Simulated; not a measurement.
# Ir2O12Sc4Co2, PBE +U: a self-consistent calculation at fixed positions

Program: an electronic-structure code (development build), plane waves with its own PAW datasets. The cell is a known structure type with other elements put in, at an estimated volume. It was generated, and needn't be a real material.

## Input

Lengths are in Å, energies in eV and positions fractional. Keys for the starting density, mixing and convergence are left out.

```yaml
crystal:
  lattice:
    - [3.67137238, 3.67137238, 7.34274476]
    - [-3.67137238, 3.67137238, 0.0]
    - [3.67137238, 3.67137238, 0.0]
  atoms:
    - { symbol: Ir, position: [0.0, 0.5, 0.5], spin: 1.0 }
    - { symbol: Ir, position: [0.5, 0.0, 0.5], spin: 1.0 }
    - { symbol: O, position: [0.0, 0.7326, 0.2674] }
    - { symbol: O, position: [0.5, 0.2326, 0.2674] }
    - { symbol: O, position: [0.0, 0.2674, 0.2674] }
    - { symbol: O, position: [0.5, 0.7674, 0.2674] }
    - { symbol: O, position: [0.0, 0.2674, 0.7326] }
    - { symbol: O, position: [0.5, 0.7674, 0.7326] }
    - { symbol: O, position: [0.0, 0.7326, 0.7326] }
    - { symbol: O, position: [0.5, 0.2326, 0.7326] }
    - { symbol: O, position: [0.2674, 0.0, 0.7326] }
    - { symbol: O, position: [0.7674, 0.5, 0.7326] }
    - { symbol: O, position: [0.2326, 0.5, 0.2674] }
    - { symbol: O, position: [0.7326, 0.0, 0.2674] }
    - { symbol: Sc, position: [0.25, 0.0, 0.25] }
    - { symbol: Sc, position: [0.75, 0.5, 0.25] }
    - { symbol: Sc, position: [0.25, 0.5, 0.75] }
    - { symbol: Sc, position: [0.75, 0.0, 0.75] }
    - { symbol: Co, position: [0.0, 0.0, 0.0], spin: 3.0 }
    - { symbol: Co, position: [0.5, 0.5, 0.0], spin: 3.0 }
kpoints:
  mp_grid: { grid: [3, 4, 4], shift: [0.0, 0.0, 0.5] }
magnetization:
  spin_polarized: true
scf:
  occupations: { method: fermi_dirac }
hamiltonian:
  pseudopotentials: { kind: paw }
  xc: pbe
  hubbard:
    projectors: all-electron-ortho-atomic
    sites:
      - { species: Co, l: d, u_eff: 1.77 }
      - { species: Ir, l: d, u_eff: 0.59 }
basis:
  ecutwfc: 420
```

## Result

- Free energy: -49458.5037 eV per cell, -2472.9252 eV per atom (its zero depends on the PAW datasets)
- Energy extrapolated to zero smearing: -49458.3729 eV per cell
- Valence electrons: 184
- k-points at the start of the run: 24 (the crystal's symmetry wasn't imposed)
- Spin: collinear
- Total spin moment of the cell: about 6.9 μB

Electrons near each atom are the smooth valence density's integral over a sphere (radii in Å: Ir 1.40, O 0.95, Sc 1.40, Co 1.39). The spheres may overlap, only waves up to 11 Å⁻¹ are summed, and the values aren't ionic charges. The spin moments are the program's own, from other spheres that don't overlap.

| Atom | Electrons | Spin moment, μB |
|---|---|---|
| Ir 1 | 20.36 | 0.22 |
| Ir 2 | 20.36 | 0.22 |
| O 3 | 5.98 | 0.07 |
| O 4 | 5.98 | 0.07 |
| O 5 | 5.98 | 0.07 |
| O 6 | 5.98 | 0.07 |
| O 7 | 5.98 | 0.07 |
| O 8 | 5.98 | 0.07 |
| O 9 | 5.98 | 0.07 |
| O 10 | 5.98 | 0.07 |
| O 11 | 5.98 | 0.07 |
| O 12 | 5.98 | 0.07 |
| O 13 | 5.98 | 0.07 |
| O 14 | 5.98 | 0.07 |
| Sc 15 | 9.28 | -0.01 |
| Sc 16 | 9.28 | -0.01 |
| Sc 17 | 9.28 | -0.01 |
| Sc 18 | 9.28 | -0.01 |
| Co 19 | 17.38 | 2.46 |
| Co 20 | 17.38 | 2.46 |

Long-wave Fourier components of the smooth valence density, as its integral over the cell times exp(-iG·r), in electrons:

| h k l | d, Å | Re | Im |
|---|---|---|---|
| 1 1 0 | 4.239 | -3.24 | 0.00 |
| 1 -1 0 | 4.239 | -3.22 | 0.00 |
| 0 0 1 | 4.239 | -3.24 | 0.00 |
| 2 0 1 | 4.239 | -3.24 | 0.00 |
| 2 0 0 | 3.671 | 41.6 | 0.00 |
| 1 1 1 | 3.671 | 41.6 | 0.00 |
| 1 -1 1 | 3.671 | 41.6 | 0.00 |
| 0 2 0 | 2.596 | 46.5 | 0.00 |
| 1 1 -1 | 2.596 | 46.3 | 0.00 |
| 1 -1 -1 | 2.596 | 46.5 | 0.00 |
| 3 1 1 | 2.596 | 46.3 | 0.00 |
| 3 -1 1 | 2.596 | 46.5 | 0.00 |
| 2 0 2 | 2.596 | 46.3 | 0.00 |
| 2 0 -1 | 2.214 | 8.56 | 0.00 |

This state isn't known to be the ground state.
